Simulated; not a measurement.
# Zn6Nd2Ge3, PBE: a self-consistent calculation at fixed positions

Program: an electronic-structure code (development build), plane waves with its own PAW datasets. The cell matches entry 1533558 of the Crystallography Open Database, at 1.025 times its volume per atom.

## Input

Lengths are in Å, energies in eV and positions fractional. Keys for the starting density, mixing and convergence are left out.

```yaml
crystal:
  lattice:
    - [7.700311, 0.0, 0.0]
    - [-3.850156, 6.668666, 0.0]
    - [0.0, 0.0, 4.115107]
  atoms:
    - { symbol: Zn, position: [0.1897, 0.0, 0.0] }
    - { symbol: Zn, position: [0.8103, 0.8103, 0.0] }
    - { symbol: Zn, position: [0.0, 0.1897, 0.0] }
    - { symbol: Nd, position: [0.3333, 0.6667, 0.0] }
    - { symbol: Nd, position: [0.6667, 0.3333, 0.0] }
    - { symbol: Ge, position: [0.3827, 0.0, 0.5] }
    - { symbol: Ge, position: [0.6173, 0.6173, 0.5] }
    - { symbol: Ge, position: [0.0, 0.3827, 0.5] }
    - { symbol: Zn, position: [0.7112, 0.0, 0.5] }
    - { symbol: Zn, position: [0.2888, 0.2888, 0.5] }
    - { symbol: Zn, position: [0.0, 0.7112, 0.5] }
kpoints:
  mp_grid: { grid: [3, 3, 5], shift: [0.0, 0.0, 0.0] }
magnetization:
  spin_polarized: false
scf:
  occupations: { method: fermi_dirac }
  lower_state_search: "off"
hamiltonian:
  pseudopotentials: { kind: paw }
  xc: pbe
basis:
  ecutwfc: 420
```

## Result

- Free energy: -47462.4371 eV per cell, -4314.7670 eV per atom (its zero depends on the PAW datasets)
- Energy extrapolated to zero smearing: -47461.7907 eV per cell
- Valence electrons: 142
- k-points at the start of the run: 12
- Spin: not polarised

Electrons near each atom are the smooth valence density's integral over a sphere (radii in Å: Zn 1.40, Nd 1.40, Ge 1.40). The spheres may overlap, only waves up to 11 Å⁻¹ are summed, and the values aren't ionic charges.

| Atom | Electrons |
|---|---|
| Zn 1 | 11.44 |
| Zn 2 | 11.45 |
| Zn 3 | 11.44 |
| Nd 4 | 11.53 |
| Nd 5 | 11.53 |
| Ge 6 | 13.13 |
| Ge 7 | 13.13 |
| Ge 8 | 13.13 |
| Zn 9 | 11.23 |
| Zn 10 | 11.23 |
| Zn 11 | 11.23 |

Long-wave Fourier components of the smooth valence density, as its integral over the cell times exp(-iG·r), in electrons:

| h k l | d, Å | Re | Im |
|---|---|---|---|
| 1 0 0 | 6.669 | 7.01 | 0.00 |
| 0 1 0 | 6.669 | 7.01 | 0.00 |
| 1 -1 0 | 6.669 | 7.00 | 0.00 |
| 0 0 1 | 4.115 | -15.8 | 0.00 |
| 1 1 0 | 3.850 | -11.0 | -14.0 |
| 2 -1 0 | 3.850 | -11.0 | 14.0 |
| 1 -2 0 | 3.850 | -11.0 | -14.0 |
| 1 0 1 | 3.502 | 8.53 | 0.00 |
| 1 0 -1 | 3.502 | 8.53 | 0.00 |
| 0 1 1 | 3.502 | 8.53 | 0.00 |
| 0 1 -1 | 3.502 | 8.53 | 0.00 |
| 1 -1 1 | 3.502 | 8.52 | 0.00 |
| 1 -1 -1 | 3.502 | 8.52 | 0.00 |
| 2 0 0 | 3.334 | -5.98 | 0.00 |

This state isn't known to be the ground state.
